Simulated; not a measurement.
# F4Mn2, LDA: a self-consistent calculation at fixed positions

Program: an electronic-structure code (development build), plane waves with its own PAW datasets. The cell is strained, with displaced atoms. It was generated, and needn't be a real material.

## Input

Lengths are in Å, energies in eV and positions fractional. Keys for the starting density, mixing and convergence are left out.

```yaml
crystal:
  lattice:
    - [4.938097, 0.006013, -0.039002]
    - [0.006013, 4.959102, 0.007973]
    - [-0.026567, 0.005431, 3.346093]
  atoms:
    - { symbol: F, position: [0.30694, 0.291662, 0.047631] }
    - { symbol: F, position: [0.187342, 0.786676, 0.541644] }
    - { symbol: F, position: [0.659227, 0.690789, 0.9764] }
    - { symbol: F, position: [0.813316, 0.238038, 0.497772] }
    - { symbol: Mn, position: [0.002136, 0.023165, 0.976065], spin: 4.5, spin_axis: [1.0, 0.0, 0.0] }
    - { symbol: Mn, position: [0.477168, 0.505268, 0.505168], spin: 4.5, spin_axis: [-0.5, 0.86602, 0.0] }
kpoints:
  mp_grid: { grid: [4, 4, 5], shift: [0.5, 0.0, 0.0] }
magnetization:
  noncollinear: true
  spin_orbit: false
scf:
  occupations: { method: gaussian, width: 0.1917 }
hamiltonian:
  pseudopotentials: { kind: paw }
  xc: lda
basis:
  ecutwfc: 420
```

## Result

- Free energy: -10858.4642 eV per cell, -1809.7440 eV per atom (its zero depends on the PAW datasets)
- Energy extrapolated to zero smearing: -10858.4642 eV per cell
- Valence electrons: 58
- k-points at the start of the run: 40
- Spin: spinor wavefunctions
- Total spin moment of the cell: about (0.0, 0.0, 0.0) μB

Electrons near each atom are the smooth valence density's integral over a sphere (radii in Å: F 0.96, Mn 1.40). The spheres may overlap, only waves up to 11 Å⁻¹ are summed, and the values aren't ionic charges. The spin moments are the program's own, under a smooth weight round each atom that overlaps its neighbours', so an atom can show some of a neighbour's spin and they needn't add up to the total.

| Atom | Electrons | Spin moment (x, y, z), μB |
|---|---|---|
| F 1 | 6.71 | -0.07, 0.04, 0.00 |
| F 2 | 6.69 | 0.00, 0.00, 0.00 |
| F 3 | 6.68 | -0.22, 0.13, 0.00 |
| F 4 | 6.67 | 0.09, -0.05, 0.00 |
| Mn 5 | 13.98 | 3.66, -2.10, 0.00 |
| Mn 6 | 14.27 | -3.64, 2.10, 0.00 |

Long-wave Fourier components of the smooth valence density, as its integral over the cell times exp(-iG·r), in electrons:

| h k l | d, Å | Re | Im |
|---|---|---|---|
| 0 1 0 | 4.959 | -2.22 | -1.77 |
| 1 0 0 | 4.938 | -0.66 | -2.57 |
| 1 1 0 | 3.503 | 25.1 | -2.82 |
| 1 -1 0 | 3.495 | 23.5 | 3.26 |
| 0 0 1 | 3.346 | -0.25 | 2.56 |
| 1 0 -1 | 2.790 | 11.7 | -0.99 |
| 0 1 1 | 2.778 | 11.3 | 0.12 |
| 0 1 -1 | 2.769 | 18.1 | -3.01 |
| 1 0 1 | 2.750 | 10.2 | 2.55 |
| 0 2 0 | 2.479 | 1.07 | -2.68 |
| 2 0 0 | 2.469 | 5.49 | 1.15 |
| 1 -1 -1 | 2.433 | 16.9 | 0.63 |
| 1 1 -1 | 2.430 | -17.1 | -6.36 |
| 1 1 1 | 2.409 | -14.3 | 0.69 |

This state isn't known to be the ground state.
